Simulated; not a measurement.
# Pt3Cl9, a composed functional: a self-consistent calculation at fixed positions

Program: an electronic-structure code (development build), plane waves with its own PAW datasets. The cell is a known structure type with other elements put in, then strained and with its atoms displaced. It was generated, and needn't be a real material.

## Input

Lengths are in Å, energies in eV and positions fractional. Keys for the starting density, mixing and convergence are left out.

```yaml
crystal:
  lattice:
    - [3.042064, 5.265121, -0.021938]
    - [-3.112637, 5.305866, -0.026977]
    - [0.007032, -0.039411, 8.621309]
  atoms:
    - { symbol: Pt, position: [0.959374, 0.027976, 0.001533] }
    - { symbol: Pt, position: [0.315723, 0.340615, 0.6646] }
    - { symbol: Pt, position: [0.652037, 0.678813, 0.324937] }
    - { symbol: Cl, position: [0.697178, 0.990248, 0.490895] }
    - { symbol: Cl, position: [0.356337, 0.660289, 0.506624] }
    - { symbol: Cl, position: [0.975637, 0.352887, 0.507605] }
    - { symbol: Cl, position: [0.168363, 0.663699, 0.179986] }
    - { symbol: Cl, position: [0.162788, 0.186644, 0.157793] }
    - { symbol: Cl, position: [0.671769, 0.160179, 0.150436] }
    - { symbol: Cl, position: [0.844091, 0.323205, 0.81329] }
    - { symbol: Cl, position: [0.374792, 0.829536, 0.851709] }
    - { symbol: Cl, position: [0.813313, 0.842345, 0.833018] }
kpoints:
  mp_grid: { grid: [4, 4, 2], shift: [0.0, 0.5, 0.5] }
magnetization:
  spin_polarized: false
scf:
  occupations: { method: fermi_dirac }
  lower_state_search: "off"
hamiltonian:
  pseudopotentials: { kind: paw }
  xc: { exchange: r2scan, correlation: pbesol }
basis:
  ecutwfc: 500
```

## Result

- Free energy: -47427.9693 eV per cell, -3952.3308 eV per atom (its zero depends on the PAW datasets)
- Energy extrapolated to zero smearing: -47427.8210 eV per cell
- Valence electrons: 117
- k-points at the start of the run: 16
- Spin: not polarised

Electrons near each atom are the smooth valence density's integral over a sphere (radii in Å: Pt 1.40, Cl 1.28). The spheres may overlap, only waves up to 11 Å⁻¹ are summed, and the values aren't ionic charges.

| Atom | Electrons |
|---|---|
| Pt 1 | 17.39 |
| Pt 2 | 16.46 |
| Pt 3 | 16.47 |
| Cl 4 | 6.11 |
| Cl 5 | 6.17 |
| Cl 6 | 6.16 |
| Cl 7 | 6.15 |
| Cl 8 | 6.22 |
| Cl 9 | 6.60 |
| Cl 10 | 6.24 |
| Cl 11 | 6.15 |
| Cl 12 | 6.25 |

Long-wave Fourier components of the smooth valence density, as the integral over the cell of the density times exp(-iG·r), in electrons:

| h k l | d, Å | Re | Im |
|---|---|---|---|
| 0 0 1 | 8.621 | 0.87 | -0.23 |
| 0 1 0 | 5.349 | 4.99 | -1.55 |
| 1 0 0 | 5.288 | 4.41 | 4.99 |
| 1 1 0 | 5.285 | 3.55 | -0.20 |
| 0 1 -1 | 4.558 | 9.84 | -1.97 |
| 0 1 1 | 4.533 | 39.4 | -3.87 |
| 1 1 -1 | 4.524 | 33.4 | 2.00 |
| 1 0 -1 | 4.514 | 8.37 | 2.18 |
| 1 0 1 | 4.501 | 33.3 | 4.69 |
| 1 1 1 | 4.487 | 9.70 | -0.66 |
| 0 0 2 | 4.311 | -0.09 | -2.03 |
| 0 1 -2 | 3.366 | 41.6 | -5.71 |
| 1 1 -2 | 3.356 | -5.62 | 2.07 |
| 0 1 2 | 3.347 | -8.70 | -0.29 |

This state isn't known to be the ground state.
